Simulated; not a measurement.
# S6La2, a composed functional: a self-consistent calculation at fixed positions

Program: an electronic-structure code (development build), plane waves with its own PAW datasets. The cell is a known structure type with other elements put in, then strained and with its atoms displaced. It was generated, and needn't be a real material.

## Input

Lengths are in Å, energies in eV and positions fractional. Keys for the starting density, mixing and convergence are left out.

```yaml
crystal:
  lattice:
    - [3.818446, 0.028979, -0.069135]
    - [1.82354, -11.114896, -0.063889]
    - [0.069327, -0.009945, -3.834727]
  atoms:
    - { symbol: S, position: [0.919378, 0.124942, 0.742163] }
    - { symbol: S, position: [0.103024, 0.869729, 0.255715] }
    - { symbol: S, position: [0.616044, 0.850825, 0.75496] }
    - { symbol: S, position: [0.38746, 0.134751, 0.268676] }
    - { symbol: S, position: [0.260857, 0.436001, 0.777012] }
    - { symbol: S, position: [0.708517, 0.586909, 0.321007] }
    - { symbol: La, position: [0.158739, 0.657417, 0.746017] }
    - { symbol: La, position: [0.782096, 0.327378, 0.211506] }
kpoints:
  mp_grid: { grid: [5, 2, 5], shift: [0.0, 0.5, 0.5] }
magnetization:
  spin_polarized: false
scf:
  occupations: { method: methfessel_paxton, width: 0.0483 }
  lower_state_search: "off"
hamiltonian:
  pseudopotentials: { kind: paw }
  xc:
    exchange: { pbe: { weight: 1.0, kappa: 1.28, mu: 0.2086 } }
    correlation: lyp
basis:
  ecutwfc: 420
```

## Result

- Free energy: -17906.9141 eV per cell, -2238.3643 eV per atom (its zero depends on the PAW datasets)
- Energy extrapolated to zero smearing: -17906.9139 eV per cell
- Valence electrons: 58
- k-points at the start of the run: 25
- Spin: not polarised

Electrons near each atom are the smooth valence density's integral over a sphere (radii in Å: S 1.32, La 1.40). The spheres may overlap, only waves up to 11 Å⁻¹ are summed, and the values aren't ionic charges.

| Atom | Electrons |
|---|---|
| S 1 | 5.11 |
| S 2 | 5.06 |
| S 3 | 5.13 |
| S 4 | 5.15 |
| S 5 | 5.60 |
| S 6 | 5.58 |
| La 7 | 8.51 |
| La 8 | 8.30 |

Long-wave Fourier components of the smooth valence density, as its integral over the cell times exp(-iG·r), in electrons:

| h k l | d, Å | Re | Im |
|---|---|---|---|
| 0 1 0 | 11.128 | -5.39 | 0.73 |
| 0 2 0 | 5.564 | -4.23 | -1.77 |
| 0 0 1 | 3.833 | -0.36 | 0.55 |
| 1 0 0 | 3.771 | 3.53 | 0.28 |
| 1 1 0 | 3.752 | 4.20 | 0.96 |
| 0 3 0 | 3.709 | -1.20 | 0.74 |
| 0 1 1 | 3.630 | -6.59 | -3.06 |
| 0 1 -1 | 3.618 | 6.25 | -0.73 |
| 1 -1 0 | 3.415 | -4.33 | -0.80 |
| 1 2 0 | 3.373 | -4.44 | -3.25 |
| 0 2 1 | 3.165 | 2.48 | 4.09 |
| 0 2 -1 | 3.148 | -3.97 | 1.81 |
| 1 -2 0 | 2.920 | 1.36 | -0.75 |
| 1 3 0 | 2.875 | -1.34 | 1.78 |

This state isn't known to be the ground state.
